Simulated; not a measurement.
# O12Li4Mn4, PBE +U: a self-consistent calculation at fixed positions

Program: an electronic-structure code (development build), plane waves with its own PAW datasets. The cell is a known structure type with other elements put in, at an estimated volume. It was generated, and needn't be a real material.

## Input

Lengths are in Å, energies in eV and positions fractional. Keys for the starting density, mixing and convergence are left out.

```yaml
crystal:
  lattice:
    - [2.55164387, 1.47319102, 4.58475472]
    - [-2.55164387, 4.41957205, 0.0]
    - [2.55164387, 7.36595308, -4.58475472]
  atoms:
    - { symbol: O, position: [0.18986, 0.38053, 0.93987] }
    - { symbol: O, position: [0.68986, 0.38053, 0.43987] }
    - { symbol: O, position: [0.49486, 0.12973, 0.24487] }
    - { symbol: O, position: [0.99486, 0.12973, 0.74487] }
    - { symbol: O, position: [0.31526, 0.73973, 0.06527] }
    - { symbol: O, position: [0.81526, 0.73973, 0.56527] }
    - { symbol: O, position: [0.49486, 0.88053, 0.74487] }
    - { symbol: O, position: [0.99486, 0.88053, 0.24487] }
    - { symbol: O, position: [0.31526, 0.62973, 0.56527] }
    - { symbol: O, position: [0.81526, 0.62973, 0.06527] }
    - { symbol: O, position: [0.18986, 0.23973, 0.43987] }
    - { symbol: O, position: [0.68986, 0.23973, 0.93987] }
    - { symbol: Li, position: [0.1028, 0.3014, 0.1986] }
    - { symbol: Li, position: [0.6028, 0.3014, 0.6986] }
    - { symbol: Li, position: [0.1028, 0.8014, 0.6986] }
    - { symbol: Li, position: [0.6028, 0.8014, 0.1986] }
    - { symbol: Mn, position: [0.0396, 0.0198, 0.9802], spin: 4.5 }
    - { symbol: Mn, position: [0.5396, 0.0198, 0.4802], spin: -4.5 }
    - { symbol: Mn, position: [0.0396, 0.5198, 0.4802], spin: 4.5 }
    - { symbol: Mn, position: [0.5396, 0.5198, 0.9802], spin: -4.5 }
kpoints:
  mp_grid: { grid: [4, 4, 3], shift: [0.0, 0.0, 0.0] }
magnetization:
  spin_polarized: true
scf:
  occupations: { method: gaussian, width: 0.0343 }
hamiltonian:
  pseudopotentials: { kind: paw }
  xc: pbe
  hubbard: { projectors: atomic, sites: [{ species: Mn, l: d, u_eff: 3.99 }] }
basis:
  ecutwfc: 420
```

## Result

- Free energy: -23210.7409 eV per cell, -1160.5370 eV per atom (its zero depends on the PAW datasets)
- Energy extrapolated to zero smearing: -23210.7372 eV per cell
- Valence electrons: 144
- k-points at the start of the run: 26
- Spin: collinear
- Total spin moment of the cell: about -8.0 μB

Electrons near each atom are the smooth valence density's integral over a sphere (radii in Å: O 0.95, Li 1.40, Mn 1.40). The spheres may overlap, only waves up to 11 Å⁻¹ are summed, and the values aren't ionic charges. The spin moments are the program's own, from other spheres that don't overlap.

| Atom | Electrons | Spin moment, μB |
|---|---|---|
| O 1 | 5.56 | 0.41 |
| O 2 | 5.56 | 0.41 |
| O 3 | 5.56 | 0.41 |
| O 4 | 5.56 | 0.41 |
| O 5 | 5.56 | 0.41 |
| O 6 | 5.56 | 0.41 |
| O 7 | 5.56 | 0.41 |
| O 8 | 5.56 | 0.41 |
| O 9 | 5.56 | 0.41 |
| O 10 | 5.56 | 0.41 |
| O 11 | 5.56 | 0.41 |
| O 12 | 5.56 | 0.41 |
| Li 13 | 3.28 | 0.00 |
| Li 14 | 3.28 | 0.00 |
| Li 15 | 3.28 | 0.00 |
| Li 16 | 3.28 | 0.00 |
| Mn 17 | 15.16 | -2.87 |
| Mn 18 | 15.16 | -2.87 |
| Mn 19 | 15.16 | -2.87 |
| Mn 20 | 15.16 | -2.87 |

Long-wave Fourier components of the smooth valence density, as its integral over the cell times exp(-iG·r), in electrons:

| h k l | d, Å | Re | Im |
|---|---|---|---|
| 0 0 2 | 3.718 | 45.3 | 3.98 |
| 1 -1 -1 | 3.718 | 45.3 | -3.98 |
| 1 1 1 | 3.718 | 45.3 | -3.98 |
| 2 0 0 | 2.714 | 28.6 | -23.3 |
| 1 1 -1 | 2.714 | 28.6 | -23.3 |
| 1 -1 -3 | 2.714 | 28.6 | -23.3 |
| 1 1 3 | 2.552 | 21.3 | 0.00 |
| 1 -1 1 | 2.552 | 21.3 | 0.00 |
| 0 2 2 | 2.552 | 21.3 | 0.00 |
| 2 0 -2 | 2.292 | -15.3 | -17.0 |
| 2 -1 0 | 2.230 | 32.9 | 0.01 |
| 2 1 2 | 2.230 | -32.9 | -0.01 |
| 0 1 -2 | 2.230 | -32.9 | -0.01 |
| 0 1 4 | 2.230 | 32.9 | -0.01 |

This state isn't known to be the ground state.
